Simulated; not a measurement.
# Cd5AgLu2, r2SCAN: a self-consistent calculation at fixed positions

Program: an electronic-structure code (development build), plane waves with its own PAW datasets. The cell is a crystal's, with a point defect. It was generated, and needn't be a real material.

## Input

Lengths are in Å, energies in eV and positions fractional. Keys for the starting density, mixing and convergence are left out.

```yaml
crystal:
  lattice:
    - [3.461803, 5.107566, 0.056606]
    - [3.476265, -5.117385, -0.162479]
    - [0.070745, -0.099387, -4.753101]
  atoms:
    - { symbol: Cd, position: [0.30774, 0.122211, 0.750676] }
    - { symbol: Cd, position: [0.698725, 0.895869, 0.264137] }
    - { symbol: Cd, position: [0.099759, 0.300879, 0.244313] }
    - { symbol: Ag, position: [0.886224, 0.697078, 0.745296] }
    - { symbol: Lu, position: [0.384125, 0.628197, 0.748015] }
    - { symbol: Lu, position: [0.645108, 0.391099, 0.237013] }
    - { symbol: Cd, position: [0.824229, 0.182619, 0.734404] }
    - { symbol: Cd, position: [0.17955, 0.818341, 0.261735] }
kpoints:
  mp_grid: { grid: [3, 3, 4], shift: [0.0, 0.0, 0.0] }
magnetization:
  spin_polarized: false
scf:
  occupations: { method: fermi_dirac }
  lower_state_search: "off"
hamiltonian:
  pseudopotentials: { kind: paw }
  xc: r2scan
basis:
  ecutwfc: 500
```

## Result

- Free energy: -78434.0057 eV per cell, -9804.2507 eV per atom (its zero depends on the PAW datasets)
- Energy extrapolated to zero smearing: -78433.9582 eV per cell
- Valence electrons: 169
- k-points at the start of the run: 19
- Spin: not polarised

Electrons near each atom are the smooth valence density's integral over a sphere (radii in Å: Cd 1.40, Ag 1.40, Lu 1.40). The spheres may overlap, only waves up to 11 Å⁻¹ are summed, and the values aren't ionic charges.

| Atom | Electrons |
|---|---|
| Cd 1 | 18.88 |
| Cd 2 | 18.92 |
| Cd 3 | 18.92 |
| Ag 4 | 18.17 |
| Lu 5 | 22.83 |
| Lu 6 | 22.84 |
| Cd 7 | 18.87 |
| Cd 8 | 18.84 |

Long-wave Fourier components of the smooth valence density, as its integral over the cell times exp(-iG·r), in electrons:

| h k l | d, Å | Re | Im |
|---|---|---|---|
| 0 1 0 | 5.744 | -2.08 | -0.49 |
| 1 0 0 | 5.734 | 0.68 | 3.48 |
| 1 -1 0 | 5.109 | 2.09 | 1.86 |
| 0 0 1 | 4.748 | -2.72 | -0.73 |
| 0 1 1 | 3.750 | -9.62 | -2.19 |
| 1 0 1 | 3.659 | 9.30 | -5.18 |
| 1 0 -1 | 3.655 | -12.1 | 3.46 |
| 0 1 -1 | 3.575 | 3.18 | -2.99 |
| 1 -1 -1 | 3.554 | 6.35 | -5.66 |
| 1 1 0 | 3.468 | 16.4 | -5.75 |
| 1 -1 1 | 3.407 | -3.96 | 0.70 |
| 1 -2 0 | 3.060 | -5.67 | 2.27 |
| 2 -1 0 | 3.055 | -6.58 | -0.72 |
| 0 2 0 | 2.872 | -30.8 | -0.38 |

This state isn't known to be the ground state.
